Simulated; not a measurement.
# K3Ag2Sb2, a composed functional: a self-consistent calculation at fixed positions

Program: an electronic-structure code (development build), plane waves with its own PAW datasets. The cell is a crystal's, with a point defect. It was generated, and needn't be a real material.

## Input

Lengths are in Å, energies in eV and positions fractional. Keys for the starting density, mixing and convergence are left out.

```yaml
crystal:
  lattice:
    - [5.234382, 4.057161, -0.052913]
    - [5.397682, -4.262812, 0.094641]
    - [-0.025101, 0.111778, -6.313681]
  atoms:
    - { symbol: K, position: [0.302889, 0.99642, 0.241687] }
    - { symbol: K, position: [0.951425, 0.706678, 0.257678] }
    - { symbol: K, position: [0.027201, 0.293864, 0.783421] }
    - { symbol: Ag, position: [0.47912, 0.499385, 0.989609] }
    - { symbol: Ag, position: [0.504884, 0.498637, 0.527961] }
    - { symbol: Sb, position: [0.239074, 0.749669, 0.751897] }
    - { symbol: Sb, position: [0.764869, 0.227553, 0.281886] }
kpoints:
  mp_grid: { grid: [3, 3, 3], shift: [0.5, 0.0, 0.0] }
magnetization:
  spin_polarized: false
scf:
  occupations: { method: gaussian, width: 0.0628 }
  lower_state_search: "off"
hamiltonian:
  pseudopotentials: { kind: paw }
  xc:
    exchange: { pbe: { weight: 1.0, kappa: 1.074, mu: 0.1681 } }
    correlation: pbesol
basis:
  ecutwfc: 420
```

## Result

- Free energy: -32614.9048 eV per cell, -4659.2721 eV per atom (its zero depends on the PAW datasets)
- Energy extrapolated to zero smearing: -32614.8914 eV per cell
- Valence electrons: 95
- k-points at the start of the run: 14
- Spin: not polarised

Electrons near each atom are the smooth valence density's integral over a sphere (radii in Å: K 1.40, Ag 1.40, Sb 1.40). The spheres may overlap, only waves up to 11 Å⁻¹ are summed, and the values aren't ionic charges.

| Atom | Electrons |
|---|---|
| K 1 | 7.82 |
| K 2 | 7.82 |
| K 3 | 7.82 |
| Ag 4 | 18.02 |
| Ag 5 | 18.12 |
| Sb 6 | 13.20 |
| Sb 7 | 13.10 |

Long-wave Fourier components of the smooth valence density, as its integral over the cell times exp(-iG·r), in electrons:

| h k l | d, Å | Re | Im |
|---|---|---|---|
| 0 1 0 | 6.673 | -29.3 | 0.08 |
| 1 0 0 | 6.427 | -20.0 | -7.85 |
| 0 0 1 | 6.311 | -0.64 | -3.27 |
| 1 1 0 | 5.313 | 48.8 | -3.85 |
| 0 1 -1 | 4.662 | 9.93 | 13.0 |
| 1 0 1 | 4.556 | 20.6 | -7.48 |
| 0 1 1 | 4.512 | -10.7 | -11.0 |
| 1 0 -1 | 4.452 | -19.0 | -3.78 |
| 1 -1 0 | 4.156 | 5.47 | -2.72 |
| 1 1 -1 | 4.078 | -6.88 | -5.90 |
| 1 1 1 | 4.051 | 1.98 | 6.93 |
| 1 -1 1 | 3.528 | -12.0 | 7.15 |
| 1 -1 -1 | 3.416 | 15.0 | -1.05 |
| 0 2 0 | 3.337 | 4.36 | -2.14 |

This state isn't known to be the ground state.
